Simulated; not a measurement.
# H4S4Sc4, PBE: a self-consistent calculation at fixed positions

Program: an electronic-structure code (development build), plane waves with its own PAW datasets. The cell is a known structure type with other elements put in, at an estimated volume. It was generated, and needn't be a real material.

## Input

Lengths are in Å, energies in eV and positions fractional. Keys for the starting density, mixing and convergence are left out.

```yaml
crystal:
  lattice:
    - [6.523095, 0.0, 0.0]
    - [0.0, 4.177348, 0.0]
    - [0.0, 0.0, 8.30992]
  atoms:
    - { symbol: H, position: [0.0, 0.98587, 0.43394] }
    - { symbol: H, position: [0.0, 0.01413, 0.93394] }
    - { symbol: H, position: [0.5, 0.12447, 0.99964] }
    - { symbol: H, position: [0.5, 0.87553, 0.49964] }
    - { symbol: S, position: [0.5, 0.46666, 0.99982] }
    - { symbol: S, position: [0.5, 0.53334, 0.49982] }
    - { symbol: S, position: [0.0, 0.99758, 0.26209] }
    - { symbol: S, position: [0.0, 0.00242, 0.76209] }
    - { symbol: Sc, position: [0.25018, 0.5005, 0.74856] }
    - { symbol: Sc, position: [0.74982, 0.4995, 0.24856] }
    - { symbol: Sc, position: [0.74982, 0.5005, 0.74856] }
    - { symbol: Sc, position: [0.25018, 0.4995, 0.24856] }
kpoints:
  mp_grid: { grid: [3, 4, 2], shift: [0.0, 0.5, 0.0] }
magnetization:
  spin_polarized: false
scf:
  occupations: { method: fermi_dirac }
  lower_state_search: "off"
hamiltonian:
  pseudopotentials: { kind: paw }
  xc: pbe
basis:
  ecutwfc: 420
```

## Result

- Free energy: -12219.2403 eV per cell, -1018.2700 eV per atom (its zero depends on the PAW datasets)
- Energy extrapolated to zero smearing: -12219.0919 eV per cell
- Valence electrons: 72
- k-points at the start of the run: 8
- Spin: not polarised

Electrons near each atom are the smooth valence density's integral over a sphere (radii in Å: H 0.66, S 1.32, Sc 1.40). The spheres may overlap, only waves up to 11 Å⁻¹ are summed, and the values aren't ionic charges.

| Atom | Electrons |
|---|---|
| H 1 | 0.68 |
| H 2 | 0.68 |
| H 3 | 0.67 |
| H 4 | 0.67 |
| S 5 | 5.54 |
| S 6 | 5.54 |
| S 7 | 5.54 |
| S 8 | 5.54 |
| Sc 9 | 9.52 |
| Sc 10 | 9.52 |
| Sc 11 | 9.52 |
| Sc 12 | 9.52 |

Long-wave Fourier components of the smooth valence density, as its integral over the cell times exp(-iG·r), in electrons:

| h k l | d, Å | Re | Im |
|---|---|---|---|
| 1 0 0 | 6.523 | -0.04 | 0.00 |
| 0 1 0 | 4.177 | -29.1 | 0.00 |
| 0 0 2 | 4.155 | -29.2 | 1.70 |
| 0 1 1 | 3.732 | 0.07 | -2.61 |
| 0 1 -1 | 3.732 | -0.07 | -2.61 |
| 1 1 0 | 3.518 | 13.3 | 0.00 |
| 1 -1 0 | 3.518 | 13.3 | 0.00 |
| 1 0 2 | 3.504 | -13.3 | 1.98 |
| 1 0 -2 | 3.504 | -13.3 | -1.98 |
| 2 0 0 | 3.261 | -12.0 | 0.00 |
| 1 1 1 | 3.240 | 0.13 | 2.06 |
| 1 1 -1 | 3.240 | -0.13 | 2.06 |
| 1 -1 1 | 3.240 | -0.13 | -2.06 |
| 1 -1 -1 | 3.240 | 0.13 | -2.06 |

This state isn't known to be the ground state.
